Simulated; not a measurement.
# Y2Sn2La2S8, PBE: a self-consistent calculation at fixed positions

Program: an electronic-structure code (development build), plane waves with its own PAW datasets. The cell is a known structure type with other elements put in, then strained and with its atoms displaced. It was generated, and needn't be a real material.

## Input

Lengths are in Å, energies in eV and positions fractional. Keys for the starting density, mixing and convergence are left out.

```yaml
crystal:
  lattice:
    - [6.396417, -0.108527, 0.118641]
    - [-0.112124, 6.775818, -0.069036]
    - [-2.507024, -0.040009, 7.997825]
  atoms:
    - { symbol: "Y", position: [0.228696, 0.486214, 0.556289] }
    - { symbol: "Y", position: [0.769065, 0.982503, 0.446437] }
    - { symbol: Sn, position: [0.781772, 0.513703, 0.677051] }
    - { symbol: Sn, position: [0.222224, 0.02473, 0.323873] }
    - { symbol: La, position: [0.260974, 0.496268, 0.063001] }
    - { symbol: La, position: [0.733235, 0.001434, 0.940297] }
    - { symbol: S, position: [0.583359, 0.517807, 0.836208] }
    - { symbol: S, position: [0.419758, 0.026993, 0.161357] }
    - { symbol: S, position: [0.022768, 0.754571, 0.722928] }
    - { symbol: S, position: [0.976317, 0.25162, 0.277878] }
    - { symbol: S, position: [0.985444, 0.245517, 0.702653] }
    - { symbol: S, position: [0.016741, 0.740768, 0.304833] }
    - { symbol: S, position: [0.566735, 0.575272, 0.421261] }
    - { symbol: S, position: [0.433751, 0.078513, 0.580096] }
kpoints:
  mp_grid: { grid: [3, 3, 3], shift: [0.0, 0.5, 0.0] }
magnetization:
  spin_polarized: false
scf:
  occupations: { method: fermi_dirac }
  lower_state_search: "off"
hamiltonian:
  pseudopotentials: { kind: paw }
  xc: pbe
basis:
  ecutwfc: 420
```

## Result

- Free energy: -39472.8034 eV per cell, -2819.4860 eV per atom (its zero depends on the PAW datasets)
- Energy extrapolated to zero smearing: -39472.5950 eV per cell
- Valence electrons: 120
- k-points at the start of the run: 14
- Spin: not polarised

Electrons near each atom are the smooth valence density's integral over a sphere (radii in Å: Y 1.40, Sn 1.40, La 1.40, S 1.32). The spheres may overlap, only waves up to 11 Å⁻¹ are summed, and the values aren't ionic charges.

| Atom | Electrons |
|---|---|
| Y 1 | 8.89 |
| Y 2 | 8.88 |
| Sn 3 | 13.19 |
| Sn 4 | 13.15 |
| La 5 | 8.14 |
| La 6 | 8.14 |
| S 7 | 5.64 |
| S 8 | 5.61 |
| S 9 | 5.56 |
| S 10 | 5.54 |
| S 11 | 5.52 |
| S 12 | 5.49 |
| S 13 | 5.51 |
| S 14 | 5.53 |

Long-wave Fourier components of the smooth valence density, as its integral over the cell times exp(-iG·r), in electrons:

| h k l | d, Å | Re | Im |
|---|---|---|---|
| 0 0 1 | 8.042 | -21.4 | 0.17 |
| 0 1 0 | 6.772 | -0.27 | -1.30 |
| 1 0 0 | 6.136 | 7.22 | 0.00 |
| 1 0 -1 | 5.716 | 15.8 | -0.20 |
| 0 1 -1 | 5.231 | 1.46 | 22.9 |
| 0 1 1 | 5.130 | -1.15 | -23.5 |
| 1 -1 0 | 4.635 | 3.61 | 0.20 |
| 1 1 0 | 4.464 | -4.83 | 0.35 |
| 1 -1 -1 | 4.414 | -4.67 | 9.73 |
| 1 0 1 | 4.326 | -24.9 | 0.34 |
| 1 1 -1 | 4.323 | 4.09 | 7.92 |
| 0 0 2 | 4.021 | -5.67 | -0.06 |
| 1 0 -2 | 3.905 | -8.44 | 0.15 |
| 1 -1 1 | 3.709 | -1.31 | 4.80 |

This state isn't known to be the ground state.
